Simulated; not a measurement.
# Nb2Sb2S4Br2, r2SCAN: a self-consistent calculation at fixed positions

Program: an electronic-structure code (development build), plane waves with its own PAW datasets. The cell is a known structure type with other elements put in, at an estimated volume. It was generated, and needn't be a real material.

## Input

Lengths are in Å, energies in eV and positions fractional. Keys for the starting density, mixing and convergence are left out.

```yaml
crystal:
  lattice:
    - [0.0, 3.893195, 0.0]
    - [6.404073, -1.946597, 0.0]
    - [0.169117, 0.0, -9.688797]
  atoms:
    - { symbol: Nb, position: [0.0, 0.0, 0.5] }
    - { symbol: Sb, position: [0.291, 0.582, 0.8094] }
    - { symbol: Sb, position: [0.709, 0.418, 0.1906] }
    - { symbol: S, position: [0.924, 0.848, 0.757] }
    - { symbol: S, position: [0.076, 0.152, 0.243] }
    - { symbol: Br, position: [0.366, 0.732, 0.4299] }
    - { symbol: Br, position: [0.634, 0.268, 0.5701] }
    - { symbol: S, position: [0.36, 0.72, 0.04884] }
    - { symbol: S, position: [0.64, 0.28, 0.95116] }
    - { symbol: Nb, position: [0.0, 0.0, 0.0] }
kpoints:
  mp_grid: { grid: [5, 3, 2], shift: [0.0, 0.0, 0.5] }
magnetization:
  spin_polarized: false
scf:
  occupations: { method: fermi_dirac, width: 0.0187 }
  lower_state_search: "off"
hamiltonian:
  pseudopotentials: { kind: paw }
  xc: r2scan
basis:
  ecutwfc: 500
```

## Result

- Free energy: -31338.3358 eV per cell, -3133.8336 eV per atom (its zero depends on the PAW datasets)
- Energy extrapolated to zero smearing: -31338.3279 eV per cell
- Valence electrons: 94
- k-points at the start of the run: 15
- Spin: not polarised

Electrons near each atom are the smooth valence density's integral over a sphere (radii in Å: Nb 1.40, Sb 1.40, S 1.32, Br 1.40). The spheres may overlap, only waves up to 11 Å⁻¹ are summed, and the values aren't ionic charges.

| Atom | Electrons |
|---|---|
| Nb 1 | 11.11 |
| Sb 2 | 12.93 |
| Sb 3 | 12.93 |
| S 4 | 5.38 |
| S 5 | 5.38 |
| Br 6 | 6.14 |
| Br 7 | 6.14 |
| S 8 | 5.36 |
| S 9 | 5.36 |
| Nb 10 | 11.13 |

Long-wave Fourier components of the smooth valence density, as its integral over the cell times exp(-iG·r), in electrons:

| h k l | d, Å | Re | Im |
|---|---|---|---|
| 0 0 1 | 9.689 | 9.63 | 0.00 |
| 0 1 0 | 6.403 | 2.07 | 0.00 |
| 0 1 1 | 5.385 | -19.5 | 0.00 |
| 0 1 -1 | 5.300 | 3.40 | 0.00 |
| 0 0 2 | 4.844 | 7.03 | 0.00 |
| 0 1 2 | 3.896 | 14.8 | 0.00 |
| 0 1 -2 | 3.831 | 33.9 | 0.00 |
| 1 0 0 | 3.725 | 7.82 | 0.00 |
| 1 -1 0 | 3.725 | 7.83 | 0.00 |
| 1 0 1 | 3.483 | 9.79 | 0.00 |
| 1 -1 -1 | 3.483 | 9.79 | 0.00 |
| 1 0 -1 | 3.471 | -12.0 | 0.00 |
| 1 -1 1 | 3.471 | -12.0 | 0.00 |
| 0 0 3 | 3.230 | -15.5 | 0.00 |

This state isn't known to be the ground state.
